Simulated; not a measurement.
# Fe2Sb4, PBE: a self-consistent calculation at fixed positions

Program: an electronic-structure code (development build), plane waves with its own PAW datasets. The cell is a known structure type with other elements put in, at an estimated volume. It was generated, and needn't be a real material.

## Input

Lengths are in Å, energies in eV and positions fractional. Keys for the starting density, mixing and convergence are left out.

```yaml
crystal:
  lattice:
    - [3.64713806, 0.0, 0.0]
    - [0.0, 5.05994167, 0.0]
    - [0.0, 0.0, 5.93169195]
  atoms:
    - { symbol: Fe, position: [0.0, 0.0, 0.0] }
    - { symbol: Fe, position: [0.5, 0.5, 0.5] }
    - { symbol: Sb, position: [0.0, 0.22, 0.36] }
    - { symbol: Sb, position: [0.5, 0.28, 0.86] }
    - { symbol: Sb, position: [0.0, 0.78, 0.64] }
    - { symbol: Sb, position: [0.5, 0.72, 0.14] }
kpoints:
  mp_grid: { grid: [5, 4, 3], shift: [0.0, 0.0, 0.5] }
magnetization:
  spin_polarized: false
scf:
  occupations: { method: fermi_dirac }
hamiltonian:
  pseudopotentials: { kind: paw }
  xc: pbe
basis:
  ecutwfc: 420
```

## Result

- Free energy: -34897.2342 eV per cell, -5816.2057 eV per atom (its zero depends on the PAW datasets)
- Energy extrapolated to zero smearing: -34897.1132 eV per cell
- Valence electrons: 92
- k-points at the start of the run: 18
- Spin: not polarised

Electrons near each atom are the smooth valence density's integral over a sphere (radii in Å: Fe 1.40, Sb 1.40). The spheres may overlap, only waves up to 11 Å⁻¹ are summed, and the values aren't ionic charges.

| Atom | Electrons |
|---|---|
| Fe 1 | 16.52 |
| Fe 2 | 16.52 |
| Sb 3 | 13.39 |
| Sb 4 | 13.39 |
| Sb 5 | 13.39 |
| Sb 6 | 13.39 |

Long-wave Fourier components of the smooth valence density, as its integral over the cell times exp(-iG·r), in electrons:

| h k l | d, Å | Re | Im |
|---|---|---|---|
| 0 1 1 | 3.850 | 21.0 | 0.00 |
| 0 1 -1 | 3.850 | 21.0 | 0.00 |
| 1 0 1 | 3.107 | 0.33 | 0.00 |
| 1 0 -1 | 3.107 | 0.33 | 0.00 |
| 0 0 2 | 2.966 | 16.3 | 0.00 |
| 1 1 0 | 2.959 | 29.5 | 0.00 |
| 1 -1 0 | 2.959 | 29.5 | 0.00 |
| 1 1 1 | 2.648 | -24.0 | 0.00 |
| 1 1 -1 | 2.648 | 24.0 | 0.00 |
| 1 -1 1 | 2.648 | 24.0 | 0.00 |
| 1 -1 -1 | 2.648 | -24.0 | 0.00 |
| 0 1 2 | 2.559 | 29.6 | 0.00 |
| 0 1 -2 | 2.559 | -29.6 | 0.00 |
| 0 2 0 | 2.530 | -7.73 | 0.00 |

This state isn't known to be the ground state.
